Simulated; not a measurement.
# RuNaGa2, a composed functional: a self-consistent calculation at fixed positions

Program: an electronic-structure code (development build), plane waves with its own PAW datasets. The cell is a known structure type with other elements put in, then strained and with its atoms displaced. It was generated, and needn't be a real material.

## Input

Lengths are in Å, energies in eV and positions fractional. Keys for the starting density, mixing and convergence are left out.

```yaml
crystal:
  lattice:
    - [1.627234, 2.842632, 0.043963]
    - [-1.848976, 2.970655, -0.044176]
    - [0.234447, -1.937983, 6.054743]
  atoms:
    - { symbol: Ru, position: [0.477383, 0.483888, 0.485297] }
    - { symbol: Na, position: [0.020517, 0.03876, 0.021302] }
    - { symbol: Ga, position: [0.321223, 0.169968, 0.700772] }
    - { symbol: Ga, position: [0.792646, 0.687155, 0.269797] }
kpoints:
  mp_grid: { grid: [6, 6, 3], shift: [0.0, 0.5, 0.0] }
magnetization:
  spin_polarized: false
scf:
  occupations: { method: gaussian, width: 0.0292 }
  lower_state_search: "off"
hamiltonian:
  pseudopotentials: { kind: paw }
  xc: { exchange: rpbe, correlation: pbe }
basis:
  ecutwfc: 420
```

## Result

- Free energy: -14949.1911 eV per cell, -3737.2978 eV per atom (its zero depends on the PAW datasets)
- Energy extrapolated to zero smearing: -14949.1897 eV per cell
- Valence electrons: 51
- k-points at the start of the run: 54
- Spin: not polarised

Electrons near each atom are the smooth valence density's integral over a sphere (radii in Å: Ru 1.40, Na 1.40, Ga 1.40). The spheres may overlap, only waves up to 11 Å⁻¹ are summed, and the values aren't ionic charges.

| Atom | Electrons |
|---|---|
| Ru 1 | 15.70 |
| Na 2 | 8.74 |
| Ga 3 | 12.51 |
| Ga 4 | 12.63 |

Long-wave Fourier components of the smooth valence density, as its integral over the cell times exp(-iG·r), in electrons:

| h k l | d, Å | Re | Im |
|---|---|---|---|
| 0 0 1 | 6.049 | -10.9 | -2.86 |
| 0 0 2 | 3.024 | -0.30 | -3.01 |
| 0 1 0 | 3.013 | -2.43 | -2.12 |
| 0 1 -1 | 2.955 | -0.47 | -6.85 |
| 1 0 0 | 2.866 | -4.33 | -1.65 |
| 1 1 -1 | 2.863 | 1.50 | -2.96 |
| 1 1 0 | 2.765 | -2.52 | -1.73 |
| 1 0 -1 | 2.712 | 0.45 | 7.63 |
| 0 1 1 | 2.496 | 26.8 | 7.35 |
| 1 0 1 | 2.483 | 29.0 | -3.93 |
| 1 1 -2 | 2.441 | 27.9 | -1.52 |
| 0 1 -2 | 2.401 | 4.09 | 2.35 |
| 1 1 1 | 2.269 | 1.12 | -4.62 |
| 1 0 -2 | 2.209 | 5.25 | -2.82 |

This state isn't known to be the ground state.
